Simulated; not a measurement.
# Li4Se2, a composed functional: a self-consistent calculation at fixed positions

Program: an electronic-structure code (development build), plane waves with its own PAW datasets. The cell is strained, with displaced atoms. It was generated, and needn't be a real material.

## Input

Lengths are in Å, energies in eV and positions fractional. Keys for the starting density, mixing and convergence are left out.

```yaml
crystal:
  lattice:
    - [-5.833063, 2.969758, 2.888248]
    - [2.91881, 0.014487, 2.878318]
    - [2.886914, 2.864139, 0.046384]
  atoms:
    - { symbol: Li, position: [0.131509, 0.332353, 0.437087] }
    - { symbol: Li, position: [0.639291, 0.956548, 0.870403] }
    - { symbol: Li, position: [0.374455, 0.089858, 0.156137] }
    - { symbol: Li, position: [0.85053, 0.572376, 0.698999] }
    - { symbol: Se, position: [0.013726, 0.031837, 0.97578] }
    - { symbol: Se, position: [0.495234, 0.427792, 0.559768] }
kpoints:
  mp_grid: { grid: [3, 5, 5], shift: [0.5, 0.5, 0.0] }
magnetization:
  spin_polarized: false
scf:
  occupations: { method: gaussian, width: 0.0867 }
  lower_state_search: "off"
hamiltonian:
  pseudopotentials: { kind: paw }
  xc: { exchange: b88, correlation: pbe }
basis:
  ecutwfc: 420
```

## Result

- Free energy: -11787.1226 eV per cell, -1964.5204 eV per atom (its zero depends on the PAW datasets)
- Energy extrapolated to zero smearing: -11787.1226 eV per cell
- Valence electrons: 44
- k-points at the start of the run: 38
- Spin: not polarised

Electrons near each atom are the smooth valence density's integral over a sphere (radii in Å: Li 1.40, Se 1.40). The spheres may overlap, only waves up to 11 Å⁻¹ are summed, and the values aren't ionic charges.

| Atom | Electrons |
|---|---|
| Li 1 | 3.17 |
| Li 2 | 3.21 |
| Li 3 | 3.03 |
| Li 4 | 2.97 |
| Se 5 | 15.24 |
| Se 6 | 15.27 |

Long-wave Fourier components of the smooth valence density, as its integral over the cell times exp(-iG·r), in electrons:

| h k l | d, Å | Re | Im |
|---|---|---|---|
| 1 0 0 | 6.749 | -0.23 | -1.39 |
| 1 -1 -1 | 3.501 | -0.90 | -0.04 |
| 0 1 0 | 3.453 | 1.79 | -9.09 |
| 0 0 1 | 3.440 | 0.70 | 7.18 |
| 2 0 0 | 3.374 | 22.3 | -1.39 |
| 0 1 1 | 3.354 | 24.5 | 0.15 |
| 1 -1 0 | 3.330 | 21.3 | -3.71 |
| 1 0 -1 | 3.282 | 23.0 | 2.09 |
| 2 -1 -1 | 2.909 | 14.4 | -2.93 |
| 1 0 1 | 2.886 | 13.7 | -1.14 |
| 1 1 0 | 2.868 | 13.0 | 1.32 |
| 1 1 1 | 2.671 | -0.37 | -1.76 |
| 2 -1 0 | 2.669 | 1.90 | 3.58 |
| 2 0 -1 | 2.625 | 0.00 | -5.82 |

This state isn't known to be the ground state.
